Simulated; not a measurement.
# BaS2Cu2, LC-ωPBE: a self-consistent calculation at fixed positions

Program: an electronic-structure code (development build), plane waves with its own PAW datasets. The cell is a known structure type with other elements put in, then strained and with its atoms displaced. It was generated, and needn't be a real material.

## Input

Lengths are in Å, energies in eV and positions fractional. Keys for the starting density, mixing and convergence are left out.

```yaml
crystal:
  lattice:
    - [-0.005731, 3.697326, 0.047478]
    - [3.825857, -0.005731, 0.053227]
    - [1.823204, 1.76832, -6.279004]
  atoms:
    - { symbol: Ba, position: [0.013489, 0.009325, 0.000443] }
    - { symbol: S, position: [0.34698, 0.365578, 0.276823] }
    - { symbol: S, position: [0.649037, 0.669195, 0.715309] }
    - { symbol: Cu, position: [0.756014, 0.243585, 0.482829], spin: 1.0 }
    - { symbol: Cu, position: [0.246196, 0.699479, 0.513983], spin: 1.0 }
kpoints:
  mp_grid: { grid: [3, 3, 2], shift: [0, 0, 0] }
magnetization:
  spin_polarized: true
scf:
  occupations: { method: fermi_dirac, width: 0.0255 }
hamiltonian:
  pseudopotentials: { kind: paw }
  xc: lc_wpbe
basis:
  ecutwfc: 420
```

## Result

The hybrid ran on the mesh above. Its free energy and density were then corrected to a 5×5×3 mesh, by adding the change that a PBE run showed between the two meshes.

- Free energy: -21011.0737 eV per cell, -4202.2147 eV per atom (its zero depends on the PAW datasets)
- Valence electrons: 60
- k-points at the start of the run: 10
- Spin: collinear, with every site's spin moment under 0.01 μB

Electrons near each atom are the smooth valence density's integral over a sphere (radii in Å: Ba 1.40, S 1.32, Cu 1.40). The spheres may overlap, only waves up to 11 Å⁻¹ are summed, and the values aren't ionic charges.

| Atom | Electrons |
|---|---|
| Ba 1 | 7.38 |
| S 2 | 5.62 |
| S 3 | 5.62 |
| Cu 4 | 18.94 |
| Cu 5 | 18.97 |

Long-wave Fourier components of the smooth valence density, as its integral over the cell times exp(-iG·r), in electrons:

| h k l | d, Å | Re | Im |
|---|---|---|---|
| 0 0 1 | 6.326 | -29.8 | -0.42 |
| 0 1 0 | 3.689 | -3.79 | -0.60 |
| 0 1 1 | 3.633 | 0.95 | 0.39 |
| 1 0 0 | 3.572 | 1.38 | -0.44 |
| 1 0 1 | 3.524 | 1.77 | -0.56 |
| 0 0 2 | 3.163 | 27.5 | 0.29 |
| 0 1 -1 | 2.873 | 14.2 | 0.37 |
| 1 0 -1 | 2.815 | 3.59 | -0.24 |
| 0 1 2 | 2.795 | 8.37 | -0.09 |
| 1 0 2 | 2.746 | 1.91 | -0.08 |
| 1 -1 0 | 2.663 | -20.0 | 5.55 |
| 1 1 1 | 2.653 | -20.2 | -5.67 |
| 1 1 0 | 2.480 | 26.9 | 4.26 |
| 1 -1 1 | 2.455 | 27.0 | -4.67 |

This state isn't known to be the ground state.
